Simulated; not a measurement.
# SnC2O4, PBE: a self-consistent calculation at fixed positions

Program: an electronic-structure code (development build), plane waves with its own PAW datasets. The system is an isolated atom, molecule or cluster in a periodic box.

## Input

Lengths are in Å, energies in eV and positions fractional. Keys for the starting density, mixing and convergence are left out.

```yaml
crystal:
  lattice:
    - [12.836666, 0.0, 0.0]
    - [0.0, 13.37078, 0.0]
    - [0.0, 0.0, 11.500242]
  atoms:
    - { symbol: Sn, position: [0.544542294, 0.444836626, 0.513920996] }
    - { symbol: C, position: [0.416875947, 0.501881865, 0.418451635] }
    - { symbol: O, position: [0.342245306, 0.52934836, 0.382017063] }
    - { symbol: C, position: [0.582012979, 0.584233064, 0.573914629] }
    - { symbol: O, position: [0.59746255, 0.671426168, 0.617982937] }
    - { symbol: O, position: [0.657754694, 0.399592066, 0.576151635] }
    - { symbol: O, position: [0.516906641, 0.328573832, 0.454062719] }
kpoints:
  mp_grid: { grid: [1, 1, 1], shift: [0.0, 0.0, 0.0] }
magnetization:
  spin_polarized: false
scf:
  occupations: { method: gaussian, width: 0.0289 }
  lower_state_search: "off"
hamiltonian:
  pseudopotentials: { kind: paw }
  xc: pbe
basis:
  ecutwfc: 420
```

## Result

- Free energy: -8782.0889 eV per cell, -1254.5841 eV per atom (its zero depends on the PAW datasets)
- Energy extrapolated to zero smearing: -8782.0889 eV per cell
- Valence electrons: 46
- k-points at the start of the run: 1
- Spin: not polarised

Electrons near each atom are the smooth valence density's integral over a sphere (radii in Å: Sn 1.40, C 1.06, O 0.95). The spheres may overlap, only waves up to 11 Å⁻¹ are summed, and the values aren't ionic charges.

| Atom | Electrons |
|---|---|
| Sn 1 | 13.81 |
| C 2 | 5.01 |
| O 3 | 6.01 |
| C 4 | 4.17 |
| O 5 | 5.68 |
| O 6 | 5.64 |
| O 7 | 5.65 |

Long-wave Fourier components of the smooth valence density, as its integral over the cell times exp(-iG·r), in electrons:

| h k l | d, Å | Re | Im |
|---|---|---|---|
| 0 1 0 | 13.371 | -35.8 | -5.46 |
| 1 0 0 | 12.837 | -36.6 | 8.01 |
| 0 0 1 | 11.500 | -39.6 | 2.12 |
| 1 1 0 | 9.260 | 30.0 | 0.76 |
| 1 -1 0 | 9.260 | 26.3 | -9.45 |
| 0 1 1 | 8.719 | 27.8 | 6.25 |
| 0 1 -1 | 8.719 | 34.0 | 6.60 |
| 1 0 1 | 8.566 | 22.3 | -9.32 |
| 1 0 -1 | 8.566 | 41.7 | -5.75 |
| 1 1 1 | 7.213 | -15.6 | -2.40 |
| 1 1 -1 | 7.213 | -37.9 | -0.20 |
| 1 -1 1 | 7.213 | -18.2 | 12.5 |
| 1 -1 -1 | 7.213 | -27.1 | 8.33 |
| 0 2 0 | 6.685 | 14.7 | 8.43 |

This state isn't known to be the ground state.
